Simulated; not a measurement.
# Ta2Te6Fe2Se, a composed functional: a self-consistent calculation at fixed positions

Program: an electronic-structure code (development build), plane waves with its own PAW datasets. The cell is a crystal's, with a point defect. It was generated, and needn't be a real material.

## Input

Lengths are in Å, energies in eV and positions fractional. Keys for the starting density, mixing and convergence are left out.

```yaml
crystal:
  lattice:
    - [7.407582, -0.011721, -0.194997]
    - [-0.005737, 3.812697, -0.007076]
    - [-3.518999, -0.0132, 9.603934]
  atoms:
    - { symbol: Ta, position: [0.319226, 0.365725, 0.299902] }
    - { symbol: Ta, position: [0.666275, 0.837894, 0.699184] }
    - { symbol: Te, position: [0.938628, 0.332971, 0.191259] }
    - { symbol: Te, position: [0.05759, 0.86431, 0.813551] }
    - { symbol: Te, position: [0.48651, 0.866503, 0.158063] }
    - { symbol: Te, position: [0.509288, 0.377796, 0.842099] }
    - { symbol: Te, position: [0.734406, 0.384159, 0.501767] }
    - { symbol: Te, position: [0.283465, 0.869535, 0.504755] }
    - { symbol: Fe, position: [0.119517, 0.878553, 0.085148] }
    - { symbol: Fe, position: [0.880928, 0.377956, 0.912865] }
    - { symbol: Se, position: [0.820857, 0.999777, 0.336234] }
kpoints:
  mp_grid: { grid: [3, 5, 2], shift: [0.5, 0.5, 0.0] }
magnetization:
  spin_polarized: false
scf:
  occupations: { method: fermi_dirac }
  lower_state_search: "off"
hamiltonian:
  pseudopotentials: { kind: paw }
  xc: { exchange: r2scan, correlation: pbe }
total_charge: -2
basis:
  ecutwfc: 500
```

## Result

- Free energy: -76271.3557 eV per cell, -6933.7596 eV per atom (its zero depends on the PAW datasets)
- Energy extrapolated to zero smearing: -76271.1912 eV per cell
- Valence electrons: 172
- k-points at the start of the run: 16
- Spin: not polarised

Electrons near each atom are the smooth valence density's integral over a sphere (radii in Å: Ta 1.40, Te 1.40, Fe 1.40, Se 1.40). The spheres may overlap, only waves up to 11 Å⁻¹ are summed, and the values aren't ionic charges.

| Atom | Electrons |
|---|---|
| Ta 1 | 11.13 |
| Ta 2 | 11.15 |
| Te 3 | 14.44 |
| Te 4 | 14.28 |
| Te 5 | 14.33 |
| Te 6 | 14.26 |
| Te 7 | 14.35 |
| Te 8 | 14.30 |
| Fe 9 | 15.76 |
| Fe 10 | 15.69 |
| Se 11 | 15.52 |

Long-wave Fourier components of the smooth valence density, as its integral over the cell times exp(-iG·r), in electrons:

| h k l | d, Å | Re | Im |
|---|---|---|---|
| 0 0 1 | 9.508 | 8.70 | -12.5 |
| 1 0 -1 | 6.920 | 27.3 | -0.98 |
| 1 0 0 | 6.888 | 11.5 | 12.9 |
| 1 0 -2 | 4.833 | 16.5 | -12.1 |
| 1 0 1 | 4.800 | 7.63 | -12.4 |
| 0 0 2 | 4.754 | -11.8 | 11.5 |
| 0 1 0 | 3.813 | 11.8 | 1.00 |
| 2 0 -1 | 3.705 | 23.4 | -14.5 |
| 0 1 -1 | 3.543 | 1.61 | 10.6 |
| 0 1 1 | 3.534 | -10.8 | -12.5 |
| 2 0 -2 | 3.460 | -3.76 | 3.07 |
| 2 0 0 | 3.444 | 1.89 | 11.5 |
| 1 0 -3 | 3.393 | 15.5 | 9.55 |
| 1 0 2 | 3.374 | -9.98 | 0.71 |

This state isn't known to be the ground state.
